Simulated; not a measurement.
# C2Er, a composed functional: a self-consistent calculation at fixed positions

Program: an electronic-structure code (development build), plane waves with its own PAW datasets. The cell is a known structure type with other elements put in, at an estimated volume. It was generated, and needn't be a real material.

## Input

Lengths are in Å, energies in eV and positions fractional. Keys for the starting density, mixing and convergence are left out.

```yaml
crystal:
  lattice:
    - [0.0, 3.612535, 0.0]
    - [3.612535, 0.0, 0.0]
    - [1.806267, 1.806267, -3.047769]
  atoms:
    - { symbol: C, position: [0.396, 0.396, 0.208] }
    - { symbol: C, position: [0.604, 0.604, 0.792] }
    - { symbol: Er, position: [0.0, 0.0, 0.0], spin: 3.0 }
kpoints:
  mp_grid: { grid: [4, 4, 4], shift: [0, 0, 0] }
magnetization:
  spin_polarized: true
scf:
  occupations: { method: fermi_dirac }
hamiltonian:
  pseudopotentials: { kind: paw }
  xc:
    exchange: pbe
    correlation: pbe
    exx: { coeff: 0.482, omega: 0.321 }
basis:
  ecutwfc: 420
```

## Result

The hybrid ran on the mesh above. Its free energy and density were then corrected to a 6×6×6 mesh, by adding the change that a PBE run showed between the two meshes.

- Free energy: -12590.7512 eV per cell, -4196.9171 eV per atom (its zero depends on the PAW datasets)
- Valence electrons: 30
- Spin: collinear
- Total spin moment of the cell: about 2.9 μB

Electrons near each atom are the smooth valence density's integral over a sphere (radii in Å: C 1.06, Er 1.40). The spheres may overlap, only waves up to 11 Å⁻¹ are summed, and the values aren't ionic charges. The spin moments are the program's own, from other spheres that don't overlap.

| Atom | Electrons | Spin moment, μB |
|---|---|---|
| C 1 | 4.35 | -0.01 |
| C 2 | 4.35 | -0.01 |
| Er 3 | 19.86 | 3.00 |

Long-wave Fourier components of the smooth valence density, as its integral over the cell times exp(-iG·r), in electrons:

| h k l | d, Å | Re | Im |
|---|---|---|---|
| 0 1 0 | 3.108 | 10.8 | 0.00 |
| 0 1 1 | 3.108 | 10.8 | 0.00 |
| 1 0 0 | 3.108 | 10.8 | 0.00 |
| 1 0 1 | 3.108 | 10.8 | 0.00 |
| 0 0 1 | 3.048 | 15.5 | 0.00 |
| 1 1 1 | 2.554 | 16.8 | 0.00 |
| 1 -1 0 | 2.554 | 16.8 | 0.00 |
| 1 1 0 | 1.958 | 10.5 | 0.00 |
| 1 1 2 | 1.958 | 10.5 | 0.00 |
| 1 -1 1 | 1.958 | 10.5 | 0.00 |
| 1 -1 -1 | 1.958 | 10.5 | 0.00 |
| 0 2 1 | 1.806 | 10.8 | 0.00 |
| 2 0 1 | 1.806 | 10.8 | 0.00 |
| 0 1 2 | 1.771 | 9.16 | 0.00 |

This state isn't known to be the ground state. An open f shell has many self-consistent states, and a run often ends in a higher one.
